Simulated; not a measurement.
# SbScGd, a composed functional +U: a self-consistent calculation at fixed positions

Program: an electronic-structure code (development build), plane waves with its own PAW datasets. The cell is a known structure type with other elements put in, at an estimated volume. It was generated, and needn't be a real material.

## Input

Lengths are in Å, energies in eV and positions fractional. Keys for the starting density, mixing and convergence are left out.

```yaml
crystal:
  lattice:
    - [0.0, 3.35595, 3.35595]
    - [3.35595, 0.0, 3.35595]
    - [3.35595, 3.35595, 0.0]
  symmetry: { detect: false, time_reversal: true }
  atoms:
    - { symbol: Sb, position: [0.0, 0.0, 0.0] }
    - { symbol: Sc, position: [0.25, 0.25, 0.25] }
    - { symbol: Gd, position: [0.5, 0.5, 0.5] }
kpoints:
  mp_grid: { grid: [5, 5, 5], shift: [0.0, 0.0, 0.0] }
magnetization:
  spin_polarized: false
scf:
  occupations: { method: fermi_dirac }
hamiltonian:
  pseudopotentials: { kind: paw }
  xc:
    exchange: { pbe: { weight: 1.0, kappa: 0.729, mu: 0.2709 } }
    correlation: lyp
  hubbard:
    projectors: all-electron-ortho-atomic
    sites: [{ species: Sc, l: d, u_eff: 1.09 }]
basis:
  ecutwfc: 420
```

## Result

- Free energy: -18044.2814 eV per cell, -6014.7605 eV per atom (its zero depends on the PAW datasets)
- Energy extrapolated to zero smearing: -18044.0753 eV per cell
- Valence electrons: 44
- k-points at the start of the run: 63
- Spin: not polarised

Electrons near each atom are the smooth valence density's integral over a sphere (radii in Å: Sb 1.40, Sc 1.40, Gd 1.40). The spheres may overlap, only waves up to 11 Å⁻¹ are summed, and the values aren't ionic charges.

| Atom | Electrons |
|---|---|
| Sb 1 | 13.37 |
| Sc 2 | 9.87 |
| Gd 3 | 16.08 |

Eigenvalues of the Hubbard occupation matrices (for one spin):

- Sc 2 3d: 0.19 0.20 0.21 0.21 0.23

Long-wave Fourier components of the smooth valence density, as the integral over the cell of the density times exp(-iG·r), in electrons:

| h k l | d, Å | Re | Im |
|---|---|---|---|
| 0 0 1 | 3.875 | -1.93 | -7.68 |
| 0 1 0 | 3.875 | -1.93 | -7.68 |
| 1 0 0 | 3.875 | -1.93 | -7.68 |
| 1 1 1 | 3.875 | -1.93 | 7.68 |
| 0 1 1 | 3.356 | 14.3 | 0.00 |
| 1 0 1 | 3.356 | 14.3 | 0.00 |
| 1 1 0 | 3.356 | 14.3 | 0.00 |
| 0 1 -1 | 2.373 | 20.6 | 0.00 |
| 1 0 -1 | 2.373 | 20.6 | 0.00 |
| 1 1 2 | 2.373 | 20.6 | 0.00 |
| 1 2 1 | 2.373 | 20.6 | 0.00 |
| 1 -1 0 | 2.373 | 20.6 | 0.00 |
| 2 1 1 | 2.373 | 20.6 | 0.00 |
| 0 1 2 | 2.024 | -0.94 | 4.13 |

This state isn't known to be the ground state. Spin polarisation was switched off, and a magnetic state may lie much lower.
